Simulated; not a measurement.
# P2, HSE06: a self-consistent calculation at fixed positions

Program: an electronic-structure code (development build), plane waves with its own PAW datasets. The system is an isolated atom, molecule or cluster in a periodic box.

## Input

Lengths are in Å, energies in eV and positions fractional. Keys for the starting density, mixing and convergence are left out.

```yaml
crystal:
  lattice:
    - [11.889681, 0.0, 0.0]
    - [0.0, 11.889681, 0.0]
    - [0.0, 0.0, 11.889681]
  atoms:
    - { symbol: P, position: [0.5, 0.5, 0.425073565], spin: 1.0 }
    - { symbol: P, position: [0.5, 0.5, 0.574926435], spin: 1.0 }
kpoints:
  mp_grid: { grid: [1, 1, 1], shift: [0, 0, 0] }
magnetization:
  spin_polarized: true
scf:
  occupations: { method: fermi_dirac }
hamiltonian:
  pseudopotentials: { kind: paw }
  xc: hse06
basis:
  ecutwfc: 420
```

## Result

- Free energy: -1510.1874 eV per cell, -755.0937 eV per atom (its zero depends on the PAW datasets)
- Valence electrons: 10
- k-points at the start of the run: 1
- Spin: collinear, with every site's spin moment under 0.01 μB

Electrons near each atom are the smooth valence density's integral over a sphere (radii in Å: P 1.39). The spheres may overlap, only waves up to 11 Å⁻¹ are summed, and the values aren't ionic charges.

| Atom | Electrons |
|---|---|
| P 1 | 4.74 |
| P 2 | 4.74 |

Long-wave Fourier components of the smooth valence density, as its integral over the cell times exp(-iG·r), in electrons:

| h k l | d, Å | Re | Im |
|---|---|---|---|
| 0 0 1 | 11.890 | -8.34 | 0.00 |
| 0 1 0 | 11.890 | -9.34 | 0.00 |
| 1 0 0 | 11.890 | -9.34 | 0.00 |
| 0 1 1 | 8.407 | 7.79 | 0.00 |
| 0 1 -1 | 8.407 | 7.79 | 0.00 |
| 1 0 1 | 8.407 | 7.79 | 0.00 |
| 1 0 -1 | 8.407 | 7.79 | 0.00 |
| 1 1 0 | 8.407 | 8.73 | 0.00 |
| 1 -1 0 | 8.407 | 8.73 | 0.00 |
| 1 1 1 | 6.864 | -7.28 | 0.00 |
| 1 1 -1 | 6.864 | -7.28 | 0.00 |
| 1 -1 1 | 6.864 | -7.28 | 0.00 |
| 1 -1 -1 | 6.864 | -7.28 | 0.00 |
| 0 0 2 | 5.945 | 4.58 | 0.00 |

This state isn't known to be the ground state.
